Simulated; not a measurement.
# S8Mg2Cr4, RPBE: a self-consistent calculation at fixed positions

Program: an electronic-structure code (development build), plane waves with its own PAW datasets. The cell is a known structure type with other elements put in, then strained and with its atoms displaced. It was generated, and needn't be a real material.

## Input

Lengths are in Å, energies in eV and positions fractional. Keys for the starting density, mixing and convergence are left out.

```yaml
crystal:
  lattice:
    - [-0.142126, 4.984602, 4.879483]
    - [4.941007, -0.249817, 4.987174]
    - [4.824401, 4.975687, -0.133211]
  atoms:
    - { symbol: S, position: [0.369563, 0.402208, 0.369737] }
    - { symbol: S, position: [0.410134, 0.861856, 0.879345] }
    - { symbol: S, position: [0.388901, 0.379266, 0.852875] }
    - { symbol: S, position: [0.872657, 0.390029, 0.879024] }
    - { symbol: S, position: [0.842322, 0.388569, 0.401762] }
    - { symbol: S, position: [0.870332, 0.866535, 0.850159] }
    - { symbol: S, position: [0.387916, 0.841226, 0.39157] }
    - { symbol: S, position: [0.854525, 0.870064, 0.397418] }
    - { symbol: Mg, position: [0.991593, 0.986057, 0.015326] }
    - { symbol: Mg, position: [0.280635, 0.252447, 0.229193] }
    - { symbol: Cr, position: [0.620604, 0.630714, 0.619114] }
    - { symbol: Cr, position: [0.140889, 0.620273, 0.6171] }
    - { symbol: Cr, position: [0.616748, 0.622027, 0.119673] }
    - { symbol: Cr, position: [0.636932, 0.12409, 0.623698] }
kpoints:
  mp_grid: { grid: [3, 3, 3], shift: [0.5, 0.5, 0.5] }
magnetization:
  spin_polarized: false
scf:
  occupations: { method: cold, width: 0.1701 }
  lower_state_search: "off"
hamiltonian:
  pseudopotentials: { kind: paw }
  xc: rpbe
basis:
  ecutwfc: 420
```

## Result

- Free energy: -24632.4033 eV per cell, -1759.4574 eV per atom (its zero depends on the PAW datasets)
- Energy extrapolated to zero smearing: -24632.3799 eV per cell
- Valence electrons: 124
- k-points at the start of the run: 14
- Spin: not polarised

Electrons near each atom are the smooth valence density's integral over a sphere (radii in Å: S 1.32, Mg 1.40, Cr 1.40). The spheres may overlap, only waves up to 11 Å⁻¹ are summed, and the values aren't ionic charges.

| Atom | Electrons |
|---|---|
| S 1 | 5.56 |
| S 2 | 5.47 |
| S 3 | 5.51 |
| S 4 | 5.40 |
| S 5 | 5.44 |
| S 6 | 5.49 |
| S 7 | 5.48 |
| S 8 | 5.50 |
| Mg 9 | 9.42 |
| Mg 10 | 9.52 |
| Cr 11 | 13.48 |
| Cr 12 | 13.39 |
| Cr 13 | 13.45 |
| Cr 14 | 13.37 |

Long-wave Fourier components of the smooth valence density, as its integral over the cell times exp(-iG·r), in electrons:

| h k l | d, Å | Re | Im |
|---|---|---|---|
| 0 1 0 | 5.973 | -11.6 | 12.0 |
| 1 0 0 | 5.809 | -13.7 | 10.9 |
| 0 0 1 | 5.793 | -10.1 | 9.48 |
| 1 1 1 | 5.594 | -9.83 | -10.1 |
| 1 0 1 | 5.096 | -1.47 | 0.14 |
| 1 1 0 | 4.996 | 2.69 | 2.94 |
| 0 1 1 | 4.949 | 0.74 | -1.16 |
| 0 1 -1 | 3.656 | 15.1 | -1.80 |
| 1 -1 0 | 3.645 | 15.7 | 3.06 |
| 1 0 -1 | 3.528 | 15.1 | -1.83 |
| 1 2 1 | 3.504 | 15.2 | 1.52 |
| 2 1 1 | 3.485 | 14.9 | -0.58 |
| 1 1 2 | 3.462 | 15.1 | -5.55 |
| 1 -1 1 | 3.144 | 19.2 | -23.1 |

This state isn't known to be the ground state.
